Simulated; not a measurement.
# Ru2Sb4, PBE: a self-consistent calculation at fixed positions

Program: an electronic-structure code (development build), plane waves with its own PAW datasets. The cell is strained, with displaced atoms. It was generated, and needn't be a real material.

## Input

Lengths are in Å, energies in eV and positions fractional. Keys for the starting density, mixing and convergence are left out.

```yaml
crystal:
  lattice:
    - [6.041423, -0.033469, 0.12076]
    - [-0.037535, 6.515971, 0.051663]
    - [0.064505, 0.024607, 3.218057]
  atoms:
    - { symbol: Ru, position: [0.004564, 0.000714, 0.026699] }
    - { symbol: Ru, position: [0.493031, 0.509421, 0.520816] }
    - { symbol: Sb, position: [0.169047, 0.336297, 0.979452] }
    - { symbol: Sb, position: [0.84411, 0.643075, 0.968352] }
    - { symbol: Sb, position: [0.670285, 0.136398, 0.435115] }
    - { symbol: Sb, position: [0.322848, 0.834338, 0.539626] }
kpoints:
  mp_grid: { grid: [3, 3, 6], shift: [0.5, 0.5, 0.5] }
magnetization:
  spin_polarized: false
scf:
  occupations: { method: fermi_dirac }
  lower_state_search: "off"
hamiltonian:
  pseudopotentials: { kind: paw }
  xc: pbe
basis:
  ecutwfc: 420
```

## Result

- Free energy: -37695.4148 eV per cell, -6282.5691 eV per atom (its zero depends on the PAW datasets)
- Energy extrapolated to zero smearing: -37695.3995 eV per cell
- Valence electrons: 92
- k-points at the start of the run: 27
- Spin: not polarised

Electrons near each atom are the smooth valence density's integral over a sphere (radii in Å: Ru 1.40, Sb 1.40). The spheres may overlap, only waves up to 11 Å⁻¹ are summed, and the values aren't ionic charges.

| Atom | Electrons |
|---|---|
| Ru 1 | 15.44 |
| Ru 2 | 15.31 |
| Sb 3 | 13.32 |
| Sb 4 | 13.23 |
| Sb 5 | 13.20 |
| Sb 6 | 13.34 |

Long-wave Fourier components of the smooth valence density, as its integral over the cell times exp(-iG·r), in electrons:

| h k l | d, Å | Re | Im |
|---|---|---|---|
| 0 1 0 | 6.515 | 0.30 | 1.22 |
| 1 0 0 | 6.037 | 1.57 | -1.82 |
| 1 -1 0 | 4.455 | 11.7 | 1.63 |
| 1 1 0 | 4.403 | 12.6 | 0.00 |
| 0 2 0 | 3.257 | 8.19 | -3.32 |
| 0 0 1 | 3.216 | 0.75 | 1.28 |
| 2 0 0 | 3.019 | 1.12 | 0.55 |
| 0 1 1 | 2.902 | -5.38 | -8.16 |
| 1 0 1 | 2.887 | 39.4 | -0.38 |
| 1 -2 0 | 2.881 | -27.9 | 3.04 |
| 0 1 -1 | 2.866 | 4.27 | 3.05 |
| 1 2 0 | 2.853 | 26.7 | 4.65 |
| 1 0 -1 | 2.792 | 29.5 | 0.85 |
| 2 -1 0 | 2.751 | 21.6 | -4.45 |

This state isn't known to be the ground state.
